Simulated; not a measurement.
# Au2Cu, PBE: a self-consistent calculation at fixed positions

Program: an electronic-structure code (development build), plane waves with its own PAW datasets. The cell is a known structure type with other elements put in, then strained and with its atoms displaced. It was generated, and needn't be a real material.

## Input

Lengths are in Å, energies in eV and positions fractional. Keys for the starting density, mixing and convergence are left out.

```yaml
crystal:
  lattice:
    - [-0.019318, 3.06144, 0.017356]
    - [3.028853, -0.019318, -0.008652]
    - [1.519963, 1.490578, -5.558155]
  atoms:
    - { symbol: Au, position: [0.34811, 0.4355, 0.322473] }
    - { symbol: Au, position: [0.681664, 0.685675, 0.701697] }
    - { symbol: Cu, position: [0.106958, 0.177051, 0.953078] }
kpoints:
  mp_grid: { grid: [6, 6, 3], shift: [0.5, 0.0, 0.0] }
magnetization:
  spin_polarized: false
scf:
  occupations: { method: fermi_dirac }
  lower_state_search: "off"
hamiltonian:
  pseudopotentials: { kind: paw }
  xc: pbe
basis:
  ecutwfc: 420
```

## Result

- Free energy: -32923.1715 eV per cell, -10974.3905 eV per atom (its zero depends on the PAW datasets)
- Energy extrapolated to zero smearing: -32923.1522 eV per cell
- Valence electrons: 57
- k-points at the start of the run: 54
- Spin: not polarised

Electrons near each atom are the smooth valence density's integral over a sphere (radii in Å: Au 1.40, Cu 1.40). The spheres may overlap, only waves up to 11 Å⁻¹ are summed, and the values aren't ionic charges.

| Atom | Electrons |
|---|---|
| Au 1 | 17.70 |
| Au 2 | 17.92 |
| Cu 3 | 18.66 |

Long-wave Fourier components of the smooth valence density, as its integral over the cell times exp(-iG·r), in electrons:

| h k l | d, Å | Re | Im |
|---|---|---|---|
| 0 0 1 | 5.562 | 4.60 | 5.96 |
| 1 0 0 | 2.960 | -0.21 | -7.95 |
| 1 0 1 | 2.943 | -0.66 | -2.91 |
| 0 1 1 | 2.926 | 1.71 | -6.51 |
| 0 1 0 | 2.918 | -8.68 | -6.92 |
| 0 0 2 | 2.781 | -4.02 | 10.3 |
| 1 0 -1 | 2.374 | 25.2 | -10.9 |
| 0 1 2 | 2.352 | 26.5 | -15.5 |
| 1 0 2 | 2.348 | 29.3 | -5.21 |
| 0 1 -1 | 2.339 | 17.6 | -17.4 |
| 1 -1 0 | 2.167 | 25.8 | 9.54 |
| 1 1 1 | 2.139 | 14.3 | -20.1 |
| 1 -1 -1 | 2.027 | 3.30 | -1.39 |
| 1 -1 1 | 2.011 | 6.85 | 7.32 |

This state isn't known to be the ground state.
